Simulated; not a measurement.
# V2Cl4, r2SCAN +U: a self-consistent calculation at fixed positions

Program: an electronic-structure code (development build), plane waves with its own PAW datasets. The cell is a known structure type with other elements put in, at an estimated volume. It was generated, and needn't be a real material.

## Input

Lengths are in Å, energies in eV and positions fractional. Keys for the starting density, mixing and convergence are left out.

```yaml
crystal:
  lattice:
    - [5.76052779, 0.0, 0.0]
    - [0.0, 5.76052779, 0.0]
    - [0.0, 0.0, 3.7866926]
  atoms:
    - { symbol: V, position: [0.0, 0.0, 0.0], spin: 3.0 }
    - { symbol: V, position: [0.5, 0.5, 0.5], spin: 3.0 }
    - { symbol: Cl, position: [0.304, 0.304, 0.0] }
    - { symbol: Cl, position: [0.696, 0.696, 0.0] }
    - { symbol: Cl, position: [0.804, 0.196, 0.5] }
    - { symbol: Cl, position: [0.196, 0.804, 0.5] }
kpoints:
  mp_grid: { grid: [3, 3, 5], shift: [0.5, 0.5, 0.5] }
magnetization:
  spin_polarized: true
scf:
  occupations: { method: fermi_dirac }
hamiltonian:
  pseudopotentials: { kind: paw }
  xc: r2scan
  hubbard:
    projectors: all-electron-ortho-atomic
    sites: [{ species: V, l: d, u_eff: 2.72 }]
basis:
  ecutwfc: 500
```

## Result

- Free energy: -10176.5276 eV per cell, -1696.0879 eV per atom (its zero depends on the PAW datasets)
- Energy extrapolated to zero smearing: -10176.5276 eV per cell
- Valence electrons: 54
- k-points at the start of the run: 9
- Spin: collinear
- Total spin moment of the cell: about 6.0 μB

Electrons near each atom are the smooth valence density's integral over a sphere (radii in Å: V 1.40, Cl 1.28). The spheres may overlap, only waves up to 11 Å⁻¹ are summed, and the values aren't ionic charges. The spin moments are the program's own, from other spheres that don't overlap.

| Atom | Electrons | Spin moment, μB |
|---|---|---|
| V 1 | 11.92 | 2.52 |
| V 2 | 11.92 | 2.52 |
| Cl 3 | 6.34 | 0.00 |
| Cl 4 | 6.34 | 0.00 |
| Cl 5 | 6.34 | 0.00 |
| Cl 6 | 6.34 | 0.00 |

Long-wave Fourier components of the smooth valence density, as the integral over the cell of the density times exp(-iG·r), in electrons:

| h k l | d, Å | Re | Im |
|---|---|---|---|
| 1 1 0 | 4.073 | 21.7 | 0.00 |
| 1 -1 0 | 4.073 | 21.7 | 0.00 |
| 0 1 1 | 3.164 | 12.2 | 0.00 |
| 0 1 -1 | 3.164 | 12.2 | 0.00 |
| 1 0 1 | 3.164 | 12.2 | 0.00 |
| 1 0 -1 | 3.164 | 12.2 | 0.00 |
| 0 2 0 | 2.880 | 6.00 | 0.00 |
| 2 0 0 | 2.880 | 6.00 | 0.00 |
| 1 1 1 | 2.773 | -11.1 | 0.00 |
| 1 1 -1 | 2.773 | -11.1 | 0.00 |
| 1 -1 1 | 2.773 | 11.1 | 0.00 |
| 1 -1 -1 | 2.773 | 11.1 | 0.00 |
| 1 2 0 | 2.576 | 6.50 | 0.00 |
| 1 -2 0 | 2.576 | -6.50 | 0.00 |

This state isn't known to be the ground state.
